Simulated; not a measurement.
# BeC2H6, r2SCAN0: a self-consistent calculation at fixed positions

Program: an electronic-structure code (development build), plane waves with its own PAW datasets. The system is an isolated atom, molecule or cluster in a periodic box.

## Input

Lengths are in Å, energies in eV and positions fractional. Keys for the starting density, mixing and convergence are left out.

```yaml
crystal:
  lattice:
    - [12.918509, 0.0, 0.0]
    - [0.0, 14.557643, 0.0]
    - [0.0, 0.0, 12.931261]
  atoms:
    - { symbol: Be, position: [0.519505029, 0.499042214, 0.496568955] }
    - { symbol: C, position: [0.474785795, 0.393399487, 0.530971994] }
    - { symbol: H, position: [0.395618195, 0.384587162, 0.523387367] }
    - { symbol: H, position: [0.503373393, 0.351073129, 0.476474099] }
    - { symbol: H, position: [0.505299279, 0.386665873, 0.604771932] }
    - { symbol: C, position: [0.552267986, 0.610761595, 0.459718844] }
    - { symbol: H, position: [0.48209436, 0.648926871, 0.43528943] }
    - { symbol: H, position: [0.589398084, 0.641695454, 0.523769967] }
    - { symbol: H, position: [0.604381805, 0.599721943, 0.395228068] }
kpoints:
  mp_grid: { grid: [1, 1, 1], shift: [0, 0, 0] }
magnetization:
  spin_polarized: false
scf:
  occupations: { method: gaussian, width: 0.0226 }
hamiltonian:
  pseudopotentials: { kind: paw }
  xc: r2scan0
basis:
  ecutwfc: 500
```

## Result

- Free energy: -692.0770 eV per cell, -76.8974 eV per atom (its zero depends on the PAW datasets)
- Valence electrons: 16
- k-points at the start of the run: 1
- Spin: not polarised

Electrons near each atom are the smooth valence density's integral over a sphere (radii in Å: Be 1.31, C 1.06, H 0.66). The spheres may overlap, only waves up to 11 Å⁻¹ are summed, and the values aren't ionic charges.

| Atom | Electrons |
|---|---|
| Be 1 | 2.29 |
| C 2 | 4.72 |
| H 3 | 0.94 |
| H 4 | 0.98 |
| H 5 | 0.93 |
| C 6 | 4.50 |
| H 7 | 0.84 |
| H 8 | 0.91 |
| H 9 | 0.88 |

Long-wave Fourier components of the smooth valence density, as its integral over the cell times exp(-iG·r), in electrons:

| h k l | d, Å | Re | Im |
|---|---|---|---|
| 0 1 0 | 14.558 | -12.0 | 0.13 |
| 0 0 1 | 12.931 | -14.8 | -0.51 |
| 1 0 0 | 12.918 | -14.7 | 1.30 |
| 0 1 1 | 9.668 | 13.1 | 0.29 |
| 0 1 -1 | 9.668 | 9.04 | -0.39 |
| 1 1 0 | 9.662 | 8.77 | -0.88 |
| 1 -1 0 | 9.662 | 13.2 | -1.05 |
| 1 0 1 | 9.139 | 14.4 | -0.74 |
| 1 0 -1 | 9.139 | 12.9 | -1.50 |
| 1 1 1 | 7.740 | -10.6 | 0.66 |
| 1 1 -1 | 7.740 | -5.67 | 0.73 |
| 1 -1 1 | 7.740 | -11.0 | 0.53 |
| 1 -1 -1 | 7.740 | -13.5 | 1.41 |
| 0 2 0 | 7.279 | 2.73 | 0.01 |

This state isn't known to be the ground state.
